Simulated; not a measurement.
# MnSb2O6, PBE: a self-consistent calculation at fixed positions

Program: an electronic-structure code (development build), plane waves with its own PAW datasets. The cell is a slab in vacuum. It was generated, and needn't be a real material.

## Input

Lengths are in Å, energies in eV and positions fractional. Keys for the starting density, mixing and convergence are left out.

```yaml
crystal:
  lattice:
    - [5.149234, 0.0, 0.0]
    - [-2.574167, 6.395321, 0.0]
    - [0.0, 0.0, 19.85973129]
  atoms:
    - { symbol: Mn, position: [0.181629, 0.671581, 0.53128984] }
    - { symbol: Sb, position: [0.460125, 0.250777, 0.50485395] }
    - { symbol: Sb, position: [0.880118, 0.097334, 0.55861661] }
    - { symbol: O, position: [0.601295, 0.814507, 0.57199824] }
    - { symbol: O, position: [0.142916, 0.979923, 0.51889247] }
    - { symbol: O, position: [0.718148, 0.117281, 0.47138713] }
    - { symbol: O, position: [0.189887, 0.362274, 0.54524259] }
    - { symbol: O, position: [0.750272, 0.544127, 0.48631327] }
    - { symbol: O, position: [0.383586, 0.710058, 0.42800176] }
kpoints:
  mp_grid: { grid: [4, 3, 1], shift: [0.5, 0.5, 0.0] }
magnetization:
  spin_polarized: true
scf:
  occupations: { method: fermi_dirac }
hamiltonian:
  pseudopotentials: { kind: paw }
  xc: pbe
efield:
  axis: 3
  dipole_correction: true
basis:
  ecutwfc: 420
```

## Result

- Free energy: -20260.6739 eV per cell, -2251.1860 eV per atom (its zero depends on the PAW datasets)
- Energy extrapolated to zero smearing: -20260.6091 eV per cell
- Valence electrons: 81
- k-points at the start of the run: 6
- Spin: collinear
- Total spin moment of the cell: about -3.0 μB

Electrons near each atom are the smooth valence density's integral over a sphere (radii in Å: Mn 1.40, Sb 1.40, O 0.95). The spheres may overlap, only waves up to 11 Å⁻¹ are summed, and the values aren't ionic charges. The spin moments are the program's own, from other spheres that don't overlap.

| Atom | Electrons | Spin moment, μB |
|---|---|---|
| Mn 1 | 13.82 | -3.87 |
| Sb 2 | 13.46 | -0.02 |
| Sb 3 | 13.81 | 0.01 |
| O 4 | 5.58 | 0.10 |
| O 5 | 5.72 | -0.04 |
| O 6 | 5.69 | 0.01 |
| O 7 | 5.75 | -0.01 |
| O 8 | 5.47 | 0.09 |
| O 9 | 5.17 | 1.23 |

Long-wave Fourier components of the smooth valence density, as its integral over the cell times exp(-iG·r), in electrons:

| h k l | d, Å | Re | Im |
|---|---|---|---|
| 0 0 1 | 19.860 | -77.2 | 9.36 |
| 0 0 2 | 9.930 | 66.6 | -17.1 |
| 0 0 3 | 6.620 | -51.7 | 22.2 |
| 0 1 0 | 6.395 | 5.59 | -3.25 |
| 0 1 1 | 6.088 | -3.50 | 7.20 |
| 0 1 -1 | 6.088 | -6.29 | 0.29 |
| 0 1 2 | 5.377 | 0.71 | -11.1 |
| 0 1 -2 | 5.377 | 5.33 | 0.91 |
| 0 0 4 | 4.965 | 35.4 | -24.2 |
| 1 0 0 | 4.777 | -1.72 | -4.77 |
| 1 -1 0 | 4.777 | -6.02 | 9.39 |
| 1 0 1 | 4.644 | 1.37 | 9.44 |
| 1 0 -1 | 4.644 | 1.75 | 0.45 |
| 1 -1 1 | 4.644 | 1.02 | -5.46 |

This state isn't known to be the ground state.
